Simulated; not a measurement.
# Cl4OsBr, HSE06: a self-consistent calculation at fixed positions

Program: an electronic-structure code (development build), plane waves with its own PAW datasets. The cell is a crystal's, with a point defect. It was generated, and needn't be a real material.

## Input

Lengths are in Å, energies in eV and positions fractional. Keys for the starting density, mixing and convergence are left out.

```yaml
crystal:
  lattice:
    - [4.243399, 4.493611, 0.001042]
    - [4.231302, -4.482091, -0.004111]
    - [0.001378, -0.002204, -3.827078]
  atoms:
    - { symbol: Cl, position: [0.184481, 0.81163, 0.496973], spin: 0.0 }
    - { symbol: Cl, position: [0.806795, 0.201039, 0.497767], spin: 0.0 }
    - { symbol: Os, position: [0.018021, 0.996914, 0.958428], spin: 2.0 }
    - { symbol: Cl, position: [0.270107, 0.299048, 0.010663], spin: 0.0 }
    - { symbol: Cl, position: [0.703244, 0.732865, 0.999043], spin: 0.0 }
    - { symbol: Br, position: [0.509672, 0.525965, 0.520016], spin: 0.0 }
kpoints:
  mp_grid: { grid: [3, 3, 5], shift: [0, 0, 0] }
magnetization:
  spin_polarized: true
scf:
  occupations: { method: fermi_dirac }
hamiltonian:
  pseudopotentials: { kind: paw }
  xc: hse06
basis:
  ecutwfc: 420
```

## Result

- Free energy: -18489.3330 eV per cell, -3081.5555 eV per atom (its zero depends on the PAW datasets)
- Energy extrapolated to zero smearing: -18489.3191 eV per cell
- Valence electrons: 51
- k-points at the start of the run: 23
- Spin: collinear
- Total spin moment of the cell: about 1.0 μB

Electrons near each atom are the smooth valence density's integral over a sphere (radii in Å: Cl 1.28, Os 1.40, Br 1.40). The spheres may overlap, only waves up to 11 Å⁻¹ are summed, and the values aren't ionic charges. The spin moments are the program's own, from other spheres that don't overlap.

| Atom | Electrons | Spin moment, μB |
|---|---|---|
| Cl 1 | 6.23 | 0.00 |
| Cl 2 | 6.15 | -0.03 |
| Os 3 | 14.40 | 1.00 |
| Cl 4 | 6.20 | 0.10 |
| Cl 5 | 6.17 | -0.10 |
| Br 6 | 6.01 | -0.24 |

Long-wave Fourier components of the smooth valence density, as its integral over the cell times exp(-iG·r), in electrons:

| h k l | d, Å | Re | Im |
|---|---|---|---|
| 1 0 0 | 6.170 | 9.95 | -1.26 |
| 0 1 0 | 6.154 | 9.71 | 1.16 |
| 1 -1 0 | 4.488 | 18.8 | 0.26 |
| 1 1 0 | 4.237 | 16.6 | -2.03 |
| 0 0 1 | 3.827 | 6.46 | 2.94 |
| 1 0 -1 | 3.253 | 7.95 | -3.52 |
| 1 0 1 | 3.252 | 7.93 | 0.58 |
| 0 1 1 | 3.252 | 7.91 | 2.05 |
| 0 1 -1 | 3.248 | 8.58 | -2.19 |
| 2 0 0 | 3.085 | 0.37 | -3.79 |
| 0 2 0 | 3.077 | 0.15 | 1.17 |
| 1 -1 -1 | 2.914 | 16.8 | -2.31 |
| 1 -1 1 | 2.910 | 17.3 | 2.56 |
| 1 1 1 | 2.841 | -6.28 | 2.59 |

This state isn't known to be the ground state.
